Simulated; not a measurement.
# Ru4Se8, PBE: a self-consistent calculation at fixed positions

Program: an electronic-structure code (development build), plane waves with its own PAW datasets. The cell matches entry 9012406 of the Crystallography Open Database, at 1.049 times its volume per atom.

## Input

Lengths are in Å, energies in eV and positions fractional. Keys for the starting density, mixing and convergence are left out.

```yaml
crystal:
  lattice:
    - [6.029992, 0.0, 0.0]
    - [0.0, 6.029992, 0.0]
    - [0.0, 0.0, 6.029992]
  atoms:
    - { symbol: Ru, position: [0.0, 0.0, 0.0] }
    - { symbol: Ru, position: [0.5, 0.0, 0.5] }
    - { symbol: Ru, position: [0.5, 0.5, 0.0] }
    - { symbol: Ru, position: [0.0, 0.5, 0.5] }
    - { symbol: Se, position: [0.381, 0.381, 0.381] }
    - { symbol: Se, position: [0.119, 0.619, 0.881] }
    - { symbol: Se, position: [0.881, 0.119, 0.619] }
    - { symbol: Se, position: [0.619, 0.881, 0.119] }
    - { symbol: Se, position: [0.619, 0.619, 0.619] }
    - { symbol: Se, position: [0.881, 0.381, 0.119] }
    - { symbol: Se, position: [0.119, 0.881, 0.381] }
    - { symbol: Se, position: [0.381, 0.119, 0.881] }
kpoints:
  mp_grid: { grid: [3, 3, 3], shift: [0.0, 0.0, 0.0] }
magnetization:
  spin_polarized: false
scf:
  occupations: { method: fermi_dirac }
  lower_state_search: "off"
hamiltonian:
  pseudopotentials: { kind: paw }
  xc: pbe
basis:
  ecutwfc: 420
```

## Result

- Free energy: -67272.3517 eV per cell, -5606.0293 eV per atom (its zero depends on the PAW datasets)
- Energy extrapolated to zero smearing: -67272.3408 eV per cell
- Valence electrons: 192
- k-points at the start of the run: 4
- Spin: not polarised

Electrons near each atom are the smooth valence density's integral over a sphere (radii in Å: Ru 1.40, Se 1.40). The spheres may overlap, only waves up to 11 Å⁻¹ are summed, and the values aren't ionic charges.

| Atom | Electrons |
|---|---|
| Ru 1 | 15.32 |
| Ru 2 | 15.32 |
| Ru 3 | 15.32 |
| Ru 4 | 15.32 |
| Se 5 | 15.17 |
| Se 6 | 15.17 |
| Se 7 | 15.17 |
| Se 8 | 15.17 |
| Se 9 | 15.17 |
| Se 10 | 15.17 |
| Se 11 | 15.17 |
| Se 12 | 15.17 |

Long-wave Fourier components of the smooth valence density, as its integral over the cell times exp(-iG·r), in electrons:

| h k l | d, Å | Re | Im |
|---|---|---|---|
| 1 1 1 | 3.481 | 6.47 | 0.00 |
| 1 1 -1 | 3.481 | 6.47 | 0.00 |
| 1 -1 1 | 3.481 | 6.47 | 0.00 |
| 1 -1 -1 | 3.481 | 6.47 | 0.00 |
| 0 0 2 | 3.015 | 45.4 | 0.00 |
| 0 2 0 | 3.015 | 45.4 | 0.00 |
| 2 0 0 | 3.015 | 45.4 | 0.00 |
| 0 2 1 | 2.697 | 54.5 | 0.00 |
| 0 2 -1 | 2.697 | -54.5 | 0.00 |
| 1 0 2 | 2.697 | 54.5 | 0.00 |
| 1 0 -2 | 2.697 | -54.5 | 0.00 |
| 2 1 0 | 2.697 | 54.5 | 0.00 |
| 2 -1 0 | 2.697 | -54.5 | 0.00 |
| 1 1 2 | 2.462 | -37.4 | 0.00 |

This state isn't known to be the ground state.
